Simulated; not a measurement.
# Mg2Bi2Ca, r2SCAN: a self-consistent calculation at fixed positions

Program: an electronic-structure code (development build), plane waves with its own PAW datasets. The cell is disordered. It was generated, and needn't be a real material.

## Input

Lengths are in Å, energies in eV and positions fractional. Keys for the starting density, mixing and convergence are left out.

```yaml
crystal:
  lattice:
    - [4.604092, -0.799789, -0.008109]
    - [-0.433857, 5.693203, -0.413709]
    - [0.611441, -0.687344, 5.990829]
  atoms:
    - { symbol: Mg, position: [0.279528, 0.063618, 0.336636] }
    - { symbol: Mg, position: [0.783381, 0.564682, 0.598587] }
    - { symbol: Bi, position: [0.891964, 0.097877, 0.956284] }
    - { symbol: Bi, position: [0.288251, 0.766477, 0.853342] }
    - { symbol: Ca, position: [0.639559, 0.562546, 0.129388] }
kpoints:
  mp_grid: { grid: [4, 4, 3], shift: [0.5, 0.5, 0.5] }
magnetization:
  spin_polarized: false
scf:
  occupations: { method: fermi_dirac, width: 0.0225 }
  lower_state_search: "off"
hamiltonian:
  pseudopotentials: { kind: paw }
  xc: r2scan
basis:
  ecutwfc: 500
```

## Result

- Free energy: -30495.6029 eV per cell, -6099.1206 eV per atom (its zero depends on the PAW datasets)
- Energy extrapolated to zero smearing: -30495.5995 eV per cell
- Valence electrons: 60
- k-points at the start of the run: 24
- Spin: not polarised

Electrons near each atom are the smooth valence density's integral over a sphere (radii in Å: Mg 1.40, Bi 1.40, Ca 1.40). The spheres may overlap, only waves up to 11 Å⁻¹ are summed, and the values aren't ionic charges.

| Atom | Electrons |
|---|---|
| Mg 1 | 8.72 |
| Mg 2 | 8.86 |
| Bi 3 | 12.93 |
| Bi 4 | 13.01 |
| Ca 5 | 8.48 |

Long-wave Fourier components of the smooth valence density, as the integral over the cell of the density times exp(-iG·r), in electrons:

| h k l | d, Å | Re | Im |
|---|---|---|---|
| 0 0 1 | 5.932 | 13.4 | 4.92 |
| 0 1 0 | 5.470 | 3.76 | 8.18 |
| 1 0 0 | 4.519 | 1.51 | 1.82 |
| 0 1 -1 | 4.411 | 16.4 | 4.10 |
| 1 -1 0 | 3.955 | 1.89 | -7.45 |
| 1 0 1 | 3.729 | 1.12 | 6.75 |
| 0 1 1 | 3.720 | -2.53 | -1.60 |
| 1 -1 1 | 3.618 | -9.06 | 6.09 |
| 1 0 -1 | 3.473 | 3.85 | -3.83 |
| 1 1 0 | 3.149 | 9.83 | -19.6 |
| 1 -1 -1 | 3.039 | 5.58 | 25.4 |
| 0 0 2 | 2.966 | 3.22 | 5.57 |
| 1 1 -1 | 2.836 | 20.9 | -4.40 |
| 0 1 -2 | 2.815 | -2.03 | -23.6 |

This state isn't known to be the ground state.
